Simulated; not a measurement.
# IrTe6Ba2CaSe, r2SCAN: a self-consistent calculation at fixed positions

Program: an electronic-structure code (development build), plane waves with its own PAW datasets. The cell is a crystal's, with a point defect. It was generated, and needn't be a real material.

## Input

Lengths are in Å, energies in eV and positions fractional. Keys for the starting density, mixing and convergence are left out.

```yaml
crystal:
  lattice:
    - [-0.003097, 5.22569, 5.221184]
    - [5.223425, 0.002877, 5.21521]
    - [5.221492, 5.217782, 0.00481]
  atoms:
    - { symbol: Ir, position: [0.490309, 0.503471, 0.48501] }
    - { symbol: Te, position: [0.728808, 0.279601, 0.269327] }
    - { symbol: Te, position: [0.27944, 0.717744, 0.273396] }
    - { symbol: Te, position: [0.269178, 0.741319, 0.748488] }
    - { symbol: Te, position: [0.737297, 0.267411, 0.744415] }
    - { symbol: Te, position: [0.252924, 0.259769, 0.725565] }
    - { symbol: Te, position: [0.718003, 0.742088, 0.266233] }
    - { symbol: Ba, position: [0.242972, 0.248861, 0.243868] }
    - { symbol: Ba, position: [0.742378, 0.734892, 0.757476] }
    - { symbol: Ca, position: [0.979774, 0.007811, 0.000512] }
    - { symbol: Se, position: [0.002601, 0.006366, 0.371887] }
kpoints:
  mp_grid: { grid: [3, 3, 3], shift: [0.0, 0.0, 0.0] }
magnetization:
  spin_polarized: false
scf:
  occupations: { method: fermi_dirac }
  lower_state_search: "off"
hamiltonian:
  pseudopotentials: { kind: paw }
  xc: r2scan
basis:
  ecutwfc: 500
```

## Result

- Free energy: -73146.5437 eV per cell, -6649.6858 eV per atom (its zero depends on the PAW datasets)
- Energy extrapolated to zero smearing: -73146.4496 eV per cell
- Valence electrons: 159
- k-points at the start of the run: 14
- Spin: not polarised

Electrons near each atom are the smooth valence density's integral over a sphere (radii in Å: Ir 1.40, Te 1.40, Ba 1.40, Ca 1.40, Se 1.40). The spheres may overlap, only waves up to 11 Å⁻¹ are summed, and the values aren't ionic charges.

| Atom | Electrons |
|---|---|
| Ir 1 | 17.01 |
| Te 2 | 14.80 |
| Te 3 | 14.83 |
| Te 4 | 14.30 |
| Te 5 | 14.33 |
| Te 6 | 14.36 |
| Te 7 | 14.41 |
| Ba 8 | 7.45 |
| Ba 9 | 7.39 |
| Ca 10 | 8.93 |
| Se 11 | 16.04 |

Long-wave Fourier components of the smooth valence density, as its integral over the cell times exp(-iG·r), in electrons:

| h k l | d, Å | Re | Im |
|---|---|---|---|
| 1 0 0 | 6.034 | -2.18 | -0.20 |
| 1 1 1 | 6.029 | -21.1 | -10.6 |
| 0 1 0 | 6.025 | -1.75 | -0.70 |
| 0 0 1 | 6.022 | -23.4 | -11.3 |
| 0 1 1 | 5.224 | 25.6 | -6.19 |
| 1 0 1 | 5.220 | 25.6 | -2.65 |
| 1 1 0 | 5.216 | 49.0 | -4.85 |
| 1 -1 0 | 3.694 | 19.4 | 5.10 |
| 2 1 1 | 3.693 | -2.94 | -7.55 |
| 1 0 -1 | 3.691 | -1.75 | 7.20 |
| 1 1 2 | 3.691 | 6.20 | 25.5 |
| 1 2 1 | 3.691 | -3.11 | -3.83 |
| 0 1 -1 | 3.686 | -1.59 | 6.25 |
| 1 -1 -1 | 3.151 | -14.4 | 9.83 |

This state isn't known to be the ground state.
